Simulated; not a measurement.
# BiCl2, PBE: a self-consistent calculation at fixed positions

Program: an electronic-structure code (development build), plane waves with its own PAW datasets. The system is an isolated atom, molecule or cluster in a periodic box.

## Input

Lengths are in Å, energies in eV and positions fractional. Keys for the starting density, mixing and convergence are left out.

```yaml
crystal:
  lattice:
    - [11.573071, 0.0, 0.0]
    - [0.0, 10.537607, 0.0]
    - [0.0, 0.0, 9.10564]
  atoms:
    - { symbol: Bi, position: [0.505424116, 0.509482599, 0.499889981], spin: 0.3333 }
    - { symbol: Cl, position: [0.650591063, 0.635070822, 0.562394509], spin: 0.3333 }
    - { symbol: Cl, position: [0.349408937, 0.364929178, 0.437605491], spin: 0.3333 }
kpoints:
  mp_grid: { grid: [1, 1, 1], shift: [0.0, 0.0, 0.0] }
magnetization:
  spin_polarized: true
scf:
  occupations: { method: fermi_dirac }
hamiltonian:
  pseudopotentials: { kind: paw }
  xc: pbe
basis:
  ecutwfc: 420
```

## Result

- Free energy: -14554.7553 eV per cell, -4851.5851 eV per atom (its zero depends on the PAW datasets)
- Energy extrapolated to zero smearing: -14554.6852 eV per cell
- Valence electrons: 29
- k-points at the start of the run: 1
- Spin: collinear
- Total spin moment of the cell: about 1.0 μB

Electrons near each atom are the smooth valence density's integral over a sphere (radii in Å: Bi 1.40, Cl 1.28). The spheres may overlap, only waves up to 11 Å⁻¹ are summed, and the values aren't ionic charges. The spin moments are the program's own, from other spheres that don't overlap.

| Atom | Electrons | Spin moment, μB |
|---|---|---|
| Bi 1 | 12.89 | 0.11 |
| Cl 2 | 6.34 | 0.06 |
| Cl 3 | 6.21 | 0.05 |

Long-wave Fourier components of the smooth valence density, as its integral over the cell times exp(-iG·r), in electrons:

| h k l | d, Å | Re | Im |
|---|---|---|---|
| 1 0 0 | 11.573 | -21.9 | 0.38 |
| 0 1 0 | 10.538 | -22.7 | 0.73 |
| 0 0 1 | 9.106 | -25.8 | -0.05 |
| 1 1 0 | 7.792 | 10.1 | -1.12 |
| 1 -1 0 | 7.792 | 26.0 | 0.34 |
| 1 0 1 | 7.156 | 15.7 | -0.34 |
| 1 0 -1 | 7.156 | 23.6 | -0.40 |
| 0 1 1 | 6.890 | 16.7 | -0.67 |
| 0 1 -1 | 6.890 | 24.0 | -0.73 |
| 1 1 1 | 5.920 | -5.13 | 1.05 |
| 1 1 -1 | 5.920 | -14.1 | 1.08 |
| 1 -1 1 | 5.920 | -22.7 | -0.35 |
| 1 -1 -1 | 5.920 | -23.6 | -0.28 |
| 2 0 0 | 5.787 | 8.26 | -0.74 |

This state isn't known to be the ground state.
